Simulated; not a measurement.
# Cd4Tl4Bi4, LDA: a self-consistent calculation at fixed positions

Program: an electronic-structure code (development build), plane waves with its own PAW datasets. The cell is a known structure type with other elements put in, at an estimated volume, with no exact symmetry. It was generated, and needn't be a real material.

## Input

Lengths are in Å, energies in eV and positions fractional. Keys for the starting density, mixing and convergence are left out.

```yaml
crystal:
  lattice:
    - [8.74134428, 0.24829054, 0.03171519]
    - [0.14833089, 4.92731321, -0.00569372]
    - [0.03302194, -0.00992342, 8.7454776]
  atoms:
    - { symbol: Cd, position: [0.848866, 0.720712, 0.438209] }
    - { symbol: Cd, position: [0.668556, 0.248669, 0.929633] }
    - { symbol: Cd, position: [0.31126, 0.729355, 0.065366] }
    - { symbol: Cd, position: [0.142247, 0.262708, 0.57337] }
    - { symbol: Tl, position: [0.516569, 0.790121, 0.69971] }
    - { symbol: Tl, position: [0.994265, 0.284145, 0.148999] }
    - { symbol: Tl, position: [0.99346, 0.774167, 0.802972] }
    - { symbol: Tl, position: [0.526869, 0.217793, 0.318411] }
    - { symbol: Bi, position: [0.705041, 0.805276, 0.078969] }
    - { symbol: Bi, position: [0.807264, 0.21801, 0.608427] }
    - { symbol: Bi, position: [0.178167, 0.788711, 0.424364] }
    - { symbol: Bi, position: [0.306607, 0.283353, 0.929043] }
kpoints:
  mp_grid: { grid: [2, 4, 2], shift: [0.0, 0.5, 0.0] }
magnetization:
  spin_polarized: false
scf:
  occupations: { method: fermi_dirac }
  lower_state_search: "off"
hamiltonian:
  pseudopotentials: { kind: paw }
  xc: lda
basis:
  ecutwfc: 420
```

## Result

- Free energy: -125399.0110 eV per cell, -10449.9176 eV per atom (its zero depends on the PAW datasets)
- Energy extrapolated to zero smearing: -125398.9412 eV per cell
- Valence electrons: 192
- k-points at the start of the run: 8
- Spin: not polarised

Electrons near each atom are the smooth valence density's integral over a sphere (radii in Å: Cd 1.40, Tl 1.40, Bi 1.40). The spheres may overlap, only waves up to 11 Å⁻¹ are summed, and the values aren't ionic charges.

| Atom | Electrons |
|---|---|
| Cd 1 | 18.73 |
| Cd 2 | 18.83 |
| Cd 3 | 18.81 |
| Cd 4 | 18.78 |
| Tl 5 | 11.18 |
| Tl 6 | 11.19 |
| Tl 7 | 11.23 |
| Tl 8 | 11.17 |
| Bi 9 | 12.93 |
| Bi 10 | 12.92 |
| Bi 11 | 12.91 |
| Bi 12 | 12.96 |

Long-wave Fourier components of the smooth valence density, as its integral over the cell times exp(-iG·r), in electrons:

| h k l | d, Å | Re | Im |
|---|---|---|---|
| 0 0 1 | 8.745 | 3.86 | 5.70 |
| 1 0 0 | 8.730 | 8.94 | 4.55 |
| 1 0 1 | 6.202 | -34.3 | -0.88 |
| 1 0 -1 | 6.155 | -28.5 | -2.90 |
| 0 1 0 | 4.921 | 3.96 | -0.90 |
| 1 1 0 | 4.398 | -1.21 | 9.47 |
| 0 0 2 | 4.373 | 40.2 | -4.90 |
| 2 0 0 | 4.365 | -24.4 | -6.73 |
| 0 1 -1 | 4.293 | -17.3 | -5.57 |
| 0 1 1 | 4.284 | 11.6 | -0.93 |
| 1 -1 0 | 4.184 | -8.42 | 3.52 |
| 1 1 1 | 3.932 | 20.1 | 8.43 |
| 1 1 -1 | 3.927 | 16.1 | 4.83 |
| 1 0 2 | 3.921 | -1.89 | -13.2 |

This state isn't known to be the ground state.
